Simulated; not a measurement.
# AlO2Cu, r2SCAN0: a self-consistent calculation at fixed positions

Program: an electronic-structure code (development build), plane waves with its own PAW datasets. The cell matches entry 1537362 of the Crystallography Open Database, at 1.018 times its volume per atom.

## Input

Lengths are in Å, energies in eV and positions fractional. Keys for the starting density, mixing and convergence are left out.

```yaml
crystal:
  lattice:
    - [5.93055914, 0.0, 0.0]
    - [5.23150555, 2.79336779, 0.0]
    - [5.23150555, 1.30920915, 2.4675592]
  atoms:
    - { symbol: Al, position: [0.5, 0.5, 0.5] }
    - { symbol: O, position: [0.12, 0.12, 0.12] }
    - { symbol: O, position: [0.88, 0.88, 0.88] }
    - { symbol: Cu, position: [0.0, 0.0, 0.0], spin: 1.0 }
kpoints:
  mp_grid: { grid: [4, 4, 4], shift: [0, 0, 0] }
magnetization:
  spin_polarized: true
scf:
  occupations: { method: fermi_dirac, width: 0.0389 }
hamiltonian:
  pseudopotentials: { kind: paw }
  xc: r2scan0
basis:
  ecutwfc: 500
```

## Result

The hybrid ran on the mesh above. Its free energy and density were then corrected to a 7×7×7 mesh, by adding the change that an r2SCAN run showed between the two meshes.

- Free energy: -8308.8922 eV per cell, -2077.2231 eV per atom (its zero depends on the PAW datasets)
- Valence electrons: 34
- k-points at the start of the run: 13
- Spin: collinear, with every site's spin moment under 0.01 μB

Electrons near each atom are the smooth valence density's integral over a sphere (radii in Å: Al 1.40, O 0.95, Cu 1.40). The spheres may overlap, only waves up to 11 Å⁻¹ are summed, and the values aren't ionic charges.

| Atom | Electrons |
|---|---|
| Al 1 | 4.64 |
| O 2 | 5.95 |
| O 3 | 5.95 |
| Cu 4 | 18.38 |

Long-wave Fourier components of the smooth valence density, as its integral over the cell times exp(-iG·r), in electrons:

| h k l | d, Å | Re | Im |
|---|---|---|---|
| 1 1 1 | 5.693 | 8.42 | 0.00 |
| 2 2 2 | 2.846 | 13.0 | 0.00 |
| 1 0 0 | 2.468 | 18.8 | 0.00 |
| 0 0 1 | 2.468 | 18.8 | 0.00 |
| 0 1 0 | 2.468 | 18.8 | 0.00 |
| 1 1 0 | 2.394 | 13.5 | 0.00 |
| 0 1 1 | 2.394 | 13.5 | 0.00 |
| 1 0 1 | 2.394 | 13.5 | 0.00 |
| 2 1 1 | 2.153 | 5.37 | 0.00 |
| 1 1 2 | 2.153 | 5.37 | 0.00 |
| 1 2 1 | 2.153 | 5.37 | 0.00 |
| 2 2 1 | 2.014 | 6.59 | 0.00 |
| 1 2 2 | 2.014 | 6.59 | 0.00 |
| 2 1 2 | 2.014 | 6.59 | 0.00 |

This state isn't known to be the ground state.
